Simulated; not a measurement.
# SrF2, r2SCAN: a self-consistent calculation at fixed positions

Program: an electronic-structure code (development build), plane waves with its own PAW datasets. The cell is strained, with displaced atoms. It was generated, and needn't be a real material.

## Input

Lengths are in Å, energies in eV and positions fractional. Keys for the starting density, mixing and convergence are left out.

```yaml
crystal:
  lattice:
    - [0.009988, 2.864167, 2.850518]
    - [2.877811, -0.003309, 2.863814]
    - [2.893673, 2.893324, -0.01917]
  atoms:
    - { symbol: Sr, position: [0.999954, 0.001364, 0.995744] }
    - { symbol: F, position: [0.239212, 0.248559, 0.254672] }
    - { symbol: F, position: [0.731713, 0.761284, 0.753188] }
kpoints:
  mp_grid: { grid: [5, 5, 5], shift: [0.0, 0.0, 0.0] }
magnetization:
  spin_polarized: false
scf:
  occupations: { method: fermi_dirac }
  lower_state_search: "off"
hamiltonian:
  pseudopotentials: { kind: paw }
  xc: r2scan
basis:
  ecutwfc: 500
```

## Result

- Free energy: -5181.5365 eV per cell, -1727.1788 eV per atom (its zero depends on the PAW datasets)
- Energy extrapolated to zero smearing: -5181.5365 eV per cell
- Valence electrons: 24
- k-points at the start of the run: 63
- Spin: not polarised

Electrons near each atom are the smooth valence density's integral over a sphere (radii in Å: Sr 1.40, F 0.96). The spheres may overlap, only waves up to 11 Å⁻¹ are summed, and the values aren't ionic charges.

| Atom | Electrons |
|---|---|
| Sr 1 | 8.06 |
| F 2 | 6.76 |
| F 3 | 6.76 |

Long-wave Fourier components of the smooth valence density, as the integral over the cell of the density times exp(-iG·r), in electrons:

| h k l | d, Å | Re | Im |
|---|---|---|---|
| 0 0 1 | 3.345 | 5.24 | 0.14 |
| 0 1 0 | 3.321 | 5.73 | -0.06 |
| 1 1 1 | 3.316 | 5.11 | 0.09 |
| 1 0 0 | 3.301 | 4.95 | -0.02 |
| 0 1 1 | 2.881 | -6.45 | 0.69 |
| 1 0 1 | 2.880 | -6.44 | -0.61 |
| 1 1 0 | 2.867 | -6.44 | -0.69 |
| 1 1 2 | 2.046 | 10.7 | 0.20 |
| 0 1 -1 | 2.043 | 10.7 | -0.14 |
| 1 0 -1 | 2.034 | 10.6 | 0.89 |
| 1 2 1 | 2.030 | 10.6 | 0.06 |
| 1 -1 0 | 2.028 | 10.5 | 1.02 |
| 2 1 1 | 2.020 | 10.5 | 1.08 |
| 1 0 2 | 1.746 | 1.77 | 0.09 |

This state isn't known to be the ground state.
